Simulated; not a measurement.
# DyBi, HSE06: a self-consistent calculation at fixed positions

Program: an electronic-structure code (development build), plane waves with its own PAW datasets. The cell is a known structure type with other elements put in, at an estimated volume. It was generated, and needn't be a real material.

## Input

Lengths are in Å, energies in eV and positions fractional. Keys for the starting density, mixing and convergence are left out.

```yaml
crystal:
  lattice:
    - [0.0, 3.16320172, 3.16320172]
    - [3.16320172, 0.0, 3.16320172]
    - [3.16320172, 3.16320172, 0.0]
  atoms:
    - { symbol: Dy, position: [0.0, 0.0, 0.0], spin: 5.0 }
    - { symbol: Bi, position: [0.5, 0.5, 0.5] }
kpoints:
  mp_grid: { grid: [3, 3, 3], shift: [0, 0, 0] }
magnetization:
  spin_polarized: true
scf:
  occupations: { method: fermi_dirac }
hamiltonian:
  pseudopotentials: { kind: paw }
  xc: hse06
basis:
  ecutwfc: 420
```

## Result

The hybrid ran on the mesh above. Its free energy and density were then corrected to a 5×5×5 mesh, by adding the change that a PBE run showed between the two meshes.

- Free energy: -23008.7111 eV per cell, -11504.3555 eV per atom (its zero depends on the PAW datasets)
- Valence electrons: 35
- Spin: collinear
- Total spin moment of the cell: about 5.2 μB

Electrons near each atom are the smooth valence density's integral over a sphere (radii in Å: Dy 1.40, Bi 1.40). The spheres may overlap, only waves up to 11 Å⁻¹ are summed, and the values aren't ionic charges. The spin moments are the program's own, from other spheres that don't overlap.

| Atom | Electrons | Spin moment, μB |
|---|---|---|
| Dy 1 | 17.59 | 5.10 |
| Bi 2 | 13.10 | -0.05 |

Long-wave Fourier components of the smooth valence density, as its integral over the cell times exp(-iG·r), in electrons:

| h k l | d, Å | Re | Im |
|---|---|---|---|
| 0 1 0 | 3.653 | 4.46 | 0.00 |
| 1 0 0 | 3.653 | 4.46 | 0.00 |
| 0 0 1 | 3.653 | 4.46 | 0.00 |
| 1 1 1 | 3.653 | 4.46 | 0.00 |
| 0 1 1 | 3.163 | 21.2 | 0.00 |
| 1 0 1 | 3.163 | 21.2 | 0.00 |
| 1 1 0 | 3.163 | 21.2 | 0.00 |
| 1 -1 0 | 2.237 | 14.9 | 0.00 |
| 0 1 -1 | 2.237 | 15.0 | 0.00 |
| 1 0 -1 | 2.237 | 15.0 | 0.00 |
| 1 1 2 | 2.237 | 15.0 | 0.00 |
| 1 2 1 | 2.237 | 14.9 | 0.00 |
| 2 1 1 | 2.237 | 14.9 | 0.00 |
| 0 2 1 | 1.907 | 4.16 | 0.00 |

This state isn't known to be the ground state. A hybrid can settle in a wrong state on a partly filled d or f shell, so these values are doubtful.
